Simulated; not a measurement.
# Ba2CuWO5, PBE: a self-consistent calculation at fixed positions

Program: an electronic-structure code (development build), plane waves with its own PAW datasets. The cell is a crystal's, with a point defect. It was generated, and needn't be a real material.

## Input

Lengths are in Å, energies in eV and positions fractional. Keys for the starting density, mixing and convergence are left out.

```yaml
crystal:
  lattice:
    - [-0.033992, 5.573779, -0.001463]
    - [5.620336, -0.033992, 0.00878]
    - [2.786359, 2.771029, -4.438322]
  atoms:
    - { symbol: Ba, position: [0.755073, 0.257181, 0.499908] }
    - { symbol: Ba, position: [0.243523, 0.748573, 0.519555] }
    - { symbol: Cu, position: [0.01506, 0.00232, 0.987397] }
    - { symbol: W, position: [0.502758, 0.492534, 0.989915] }
    - { symbol: O, position: [0.235856, 0.265895, 0.000757] }
    - { symbol: O, position: [0.276359, 0.767604, 0.993354] }
    - { symbol: O, position: [0.76854, 0.736181, 0.992] }
    - { symbol: O, position: [0.727124, 0.239578, 0.994346] }
    - { symbol: O, position: [0.717235, 0.730991, 0.550362] }
kpoints:
  mp_grid: { grid: [4, 4, 4], shift: [0.0, 0.0, 0.5] }
magnetization:
  spin_polarized: false
scf:
  occupations: { method: gaussian, width: 0.0858 }
hamiltonian:
  pseudopotentials: { kind: paw }
  xc: pbe
total_charge: -2
basis:
  ecutwfc: 420
```

## Result

- Free energy: -31726.7887 eV per cell, -3525.1987 eV per atom (its zero depends on the PAW datasets)
- Energy extrapolated to zero smearing: -31726.7730 eV per cell
- Valence electrons: 85
- k-points at the start of the run: 32
- Spin: not polarised

Electrons near each atom are the smooth valence density's integral over a sphere (radii in Å: Ba 1.40, Cu 1.40, W 1.40, O 0.95). The spheres may overlap, only waves up to 11 Å⁻¹ are summed, and the values aren't ionic charges.

| Atom | Electrons |
|---|---|
| Ba 1 | 7.51 |
| Ba 2 | 7.51 |
| Cu 3 | 19.03 |
| W 4 | 13.33 |
| O 5 | 5.78 |
| O 6 | 5.74 |
| O 7 | 5.73 |
| O 8 | 5.77 |
| O 9 | 5.74 |

Long-wave Fourier components of the smooth valence density, as its integral over the cell times exp(-iG·r), in electrons:

| h k l | d, Å | Re | Im |
|---|---|---|---|
| 0 1 0 | 4.756 | 5.41 | 4.55 |
| 0 1 1 | 4.743 | 4.61 | -5.08 |
| 1 0 1 | 4.722 | 5.37 | -6.00 |
| 1 0 0 | 4.720 | 5.17 | 3.72 |
| 0 0 1 | 4.442 | 31.0 | 4.91 |
| 1 -1 0 | 3.982 | 20.2 | -1.86 |
| 1 1 1 | 3.934 | 20.2 | 1.20 |
| 1 -1 1 | 2.969 | 23.8 | 0.37 |
| 1 -1 -1 | 2.961 | 23.5 | -4.40 |
| 1 1 0 | 2.947 | 23.5 | -2.94 |
| 1 1 2 | 2.942 | 23.3 | 2.39 |
| 0 2 1 | 2.810 | 14.3 | 0.81 |
| 2 0 1 | 2.787 | 14.4 | -1.34 |
| 0 1 -1 | 2.623 | 9.91 | -4.85 |

This state isn't known to be the ground state.
